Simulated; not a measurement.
# Ca4Pd2Ge6, PBE: a self-consistent calculation at fixed positions

Program: an electronic-structure code (development build), plane waves with its own PAW datasets. The cell is strained, with displaced atoms. It was generated, and needn't be a real material.

## Input

Lengths are in Å, energies in eV and positions fractional. Keys for the starting density, mixing and convergence are left out.

```yaml
crystal:
  lattice:
    - [4.437055, 7.579545, 0.042739]
    - [-4.241586, 7.466691, 0.050543]
    - [-0.003852, 0.026587, 4.323608]
  atoms:
    - { symbol: Ca, position: [0.999669, 0.000601, 0.507988], spin: 0.0 }
    - { symbol: Ca, position: [0.520167, 0.986277, 0.992898], spin: 0.0 }
    - { symbol: Ca, position: [0.006381, 0.502259, 0.989474], spin: 0.0 }
    - { symbol: Ca, position: [0.496874, 0.493578, 0.00162], spin: 0.0 }
    - { symbol: Pd, position: [0.325589, 0.338692, 0.986904], spin: 1.0 }
    - { symbol: Pd, position: [0.667672, 0.655755, 0.025784], spin: 1.0 }
    - { symbol: Ge, position: [0.167987, 0.172036, 0.999936], spin: 0.0 }
    - { symbol: Ge, position: [0.824175, 0.334882, 0.996784], spin: 0.0 }
    - { symbol: Ge, position: [0.661726, 0.166946, 0.972698], spin: 0.0 }
    - { symbol: Ge, position: [0.839485, 0.831669, 0.996632], spin: 0.0 }
    - { symbol: Ge, position: [0.158601, 0.65694, 0.009878], spin: 0.0 }
    - { symbol: Ge, position: [0.315272, 0.83652, 0.010016], spin: 0.0 }
kpoints:
  mp_grid: { grid: [3, 3, 4], shift: [0.0, 0.5, 0.0] }
magnetization:
  spin_polarized: true
scf:
  occupations: { method: fermi_dirac }
hamiltonian:
  pseudopotentials: { kind: paw }
  xc: pbe
basis:
  ecutwfc: 420
```

## Result

- Free energy: -46977.7533 eV per cell, -3914.8128 eV per atom (its zero depends on the PAW datasets)
- Energy extrapolated to zero smearing: -46977.7213 eV per cell
- Valence electrons: 160
- k-points at the start of the run: 19
- Spin: collinear, with every site's spin moment under 0.01 μB

Electrons near each atom are the smooth valence density's integral over a sphere (radii in Å: Ca 1.40, Pd 1.40, Ge 1.40). The spheres may overlap, only waves up to 11 Å⁻¹ are summed, and the values aren't ionic charges.

| Atom | Electrons |
|---|---|
| Ca 1 | 8.38 |
| Ca 2 | 9.10 |
| Ca 3 | 9.29 |
| Ca 4 | 9.22 |
| Pd 5 | 17.69 |
| Pd 6 | 17.58 |
| Ge 7 | 13.19 |
| Ge 8 | 13.23 |
| Ge 9 | 13.28 |
| Ge 10 | 13.29 |
| Ge 11 | 13.39 |
| Ge 12 | 13.11 |

Long-wave Fourier components of the smooth valence density, as its integral over the cell times exp(-iG·r), in electrons:

| h k l | d, Å | Re | Im |
|---|---|---|---|
| 1 0 0 | 7.602 | -1.68 | -0.21 |
| 1 1 0 | 7.521 | -3.29 | 3.01 |
| 0 1 0 | 7.433 | -6.36 | -0.44 |
| 2 1 0 | 4.391 | 6.00 | 2.01 |
| 1 -1 0 | 4.338 | 6.23 | -1.13 |
| 0 0 1 | 4.323 | 112 | 0.95 |
| 1 2 0 | 4.293 | 6.14 | -0.14 |
| 2 0 0 | 3.801 | -22.4 | -5.10 |
| 1 1 1 | 3.768 | -20.2 | 2.60 |
| 1 0 1 | 3.765 | -14.5 | -0.16 |
| 2 2 0 | 3.760 | -20.6 | -4.04 |
| 1 0 -1 | 3.751 | -13.8 | -0.71 |
| 0 1 1 | 3.750 | -12.7 | 1.49 |
| 1 1 -1 | 3.728 | -11.1 | 2.31 |

This state isn't known to be the ground state.
